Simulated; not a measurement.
# Nb2P2S2, r2SCAN50: a self-consistent calculation at fixed positions

Program: an electronic-structure code (development build), plane waves with its own PAW datasets. The cell matches entry 4343765 of the Crystallography Open Database, at 0.976 times its volume per atom.

## Input

Lengths are in Å, energies in eV and positions fractional. Keys for the starting density, mixing and convergence are left out.

```yaml
crystal:
  lattice:
    - [0.0, 0.0, 4.686709]
    - [3.410139, 0.0, 0.0]
    - [1.705069, 5.891862, -2.343354]
  atoms:
    - { symbol: Nb, position: [0.6232, 0.8768, 0.2464], spin: 1.0 }
    - { symbol: Nb, position: [0.3768, 0.1232, 0.7536], spin: 1.0 }
    - { symbol: P, position: [0.235, 0.5, 0.0] }
    - { symbol: P, position: [0.765, 0.5, 0.0] }
    - { symbol: S, position: [0.212, 0.788, 0.424] }
    - { symbol: S, position: [0.788, 0.212, 0.576] }
kpoints:
  mp_grid: { grid: [4, 6, 3], shift: [0, 0, 0] }
magnetization:
  spin_polarized: true
scf:
  occupations: { method: fermi_dirac }
hamiltonian:
  pseudopotentials: { kind: paw }
  xc: r2scan50
basis:
  ecutwfc: 500
```

## Result

- Free energy: -12457.7311 eV per cell, -2076.2885 eV per atom (its zero depends on the PAW datasets)
- Energy extrapolated to zero smearing: -12457.7309 eV per cell
- Valence electrons: 48
- k-points at the start of the run: 38
- Spin: collinear, with every site's spin moment under 0.01 μB

Electrons near each atom are the smooth valence density's integral over a sphere (radii in Å: Nb 1.40, P 1.39, S 1.32). The spheres may overlap, only waves up to 11 Å⁻¹ are summed, and the values aren't ionic charges.

| Atom | Electrons |
|---|---|
| Nb 1 | 11.40 |
| Nb 2 | 11.40 |
| P 3 | 5.03 |
| P 4 | 5.03 |
| S 5 | 5.55 |
| S 6 | 5.55 |

Long-wave Fourier components of the smooth valence density, as its integral over the cell times exp(-iG·r), in electrons:

| h k l | d, Å | Re | Im |
|---|---|---|---|
| 0 0 1 | 5.892 | -0.47 | 0.00 |
| 1 0 0 | 4.355 | -10.8 | 0.00 |
| 1 0 -1 | 4.355 | -10.8 | 0.00 |
| 0 1 1 | 3.276 | 7.74 | 0.00 |
| 0 1 0 | 3.276 | 7.74 | 0.00 |
| 1 0 1 | 3.010 | 5.78 | 0.00 |
| 1 0 -2 | 3.010 | 5.78 | 0.00 |
| 0 0 2 | 2.946 | -6.59 | 0.00 |
| 1 1 0 | 2.757 | -7.86 | 0.00 |
| 1 -1 -1 | 2.757 | -7.86 | 0.00 |
| 0 1 2 | 2.575 | -12.2 | 0.00 |
| 0 1 -1 | 2.575 | -12.2 | 0.00 |
| 1 1 1 | 2.498 | -3.63 | 0.00 |
| 1 1 -1 | 2.498 | -3.63 | 0.00 |

This state isn't known to be the ground state.
